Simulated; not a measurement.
# Dy2Si4Au3, PBE: a self-consistent calculation at fixed positions

Program: an electronic-structure code (development build), plane waves with its own PAW datasets. The cell is a crystal's, with a point defect. It was generated, and needn't be a real material.

## Input

Lengths are in Å, energies in eV and positions fractional. Keys for the starting density, mixing and convergence are left out.

```yaml
crystal:
  lattice:
    - [-2.162333, 6.633959, 5.203595]
    - [4.257613, 0.031519, -0.067459]
    - [2.22537, 1.967452, -4.871892]
  atoms:
    - { symbol: Dy, position: [0.013827, 0.016441, 0.985692] }
    - { symbol: Dy, position: [0.447055, 0.018831, 0.502335] }
    - { symbol: Si, position: [0.192257, 0.394944, 0.405945] }
    - { symbol: Si, position: [0.705791, 0.398204, 0.893561] }
    - { symbol: Si, position: [0.308112, 0.572401, 0.11541] }
    - { symbol: Si, position: [0.82475, 0.655672, 0.588793] }
    - { symbol: Au, position: [0.854665, 0.222058, 0.325259] }
    - { symbol: Au, position: [0.142754, 0.671341, 0.69169] }
    - { symbol: Au, position: [0.607529, 0.699873, 0.169732] }
kpoints:
  mp_grid: { grid: [3, 5, 4], shift: [0.5, 0.5, 0.5] }
magnetization:
  spin_polarized: false
scf:
  occupations: { method: fermi_dirac }
  lower_state_search: "off"
hamiltonian:
  pseudopotentials: { kind: paw }
  xc: pbe
basis:
  ecutwfc: 420
```

## Result

- Free energy: -63197.1021 eV per cell, -7021.9002 eV per atom (its zero depends on the PAW datasets)
- Energy extrapolated to zero smearing: -63196.3253 eV per cell
- Valence electrons: 113
- k-points at the start of the run: 30
- Spin: not polarised

Electrons near each atom are the smooth valence density's integral over a sphere (radii in Å: Dy 1.40, Si 1.40, Au 1.40). The spheres may overlap, only waves up to 11 Å⁻¹ are summed, and the values aren't ionic charges.

| Atom | Electrons |
|---|---|
| Dy 1 | 17.91 |
| Dy 2 | 17.92 |
| Si 3 | 3.68 |
| Si 4 | 3.72 |
| Si 5 | 4.00 |
| Si 6 | 3.93 |
| Au 7 | 18.15 |
| Au 8 | 18.12 |
| Au 9 | 17.96 |

Long-wave Fourier components of the smooth valence density, as its integral over the cell times exp(-iG·r), in electrons:

| h k l | d, Å | Re | Im |
|---|---|---|---|
| 1 0 0 | 8.101 | 9.55 | 3.50 |
| 0 0 1 | 5.015 | -5.59 | -11.6 |
| 1 0 -1 | 4.908 | -10.6 | -5.25 |
| 2 0 0 | 4.051 | 17.1 | -6.82 |
| 1 -1 -1 | 3.953 | 18.4 | 20.5 |
| 0 1 0 | 3.858 | 14.9 | 8.59 |
| 1 0 1 | 3.821 | 37.7 | 18.2 |
| 0 1 1 | 3.763 | -13.2 | 5.25 |
| 2 0 -1 | 3.682 | -5.72 | -18.3 |
| 1 -1 0 | 3.675 | -9.05 | 9.30 |
| 2 -1 -1 | 3.373 | 14.7 | -28.0 |
| 1 1 0 | 3.318 | 11.3 | -10.8 |
| 1 1 1 | 3.047 | -3.57 | -7.27 |
| 2 -1 0 | 2.996 | -6.31 | 15.7 |

This state isn't known to be the ground state.
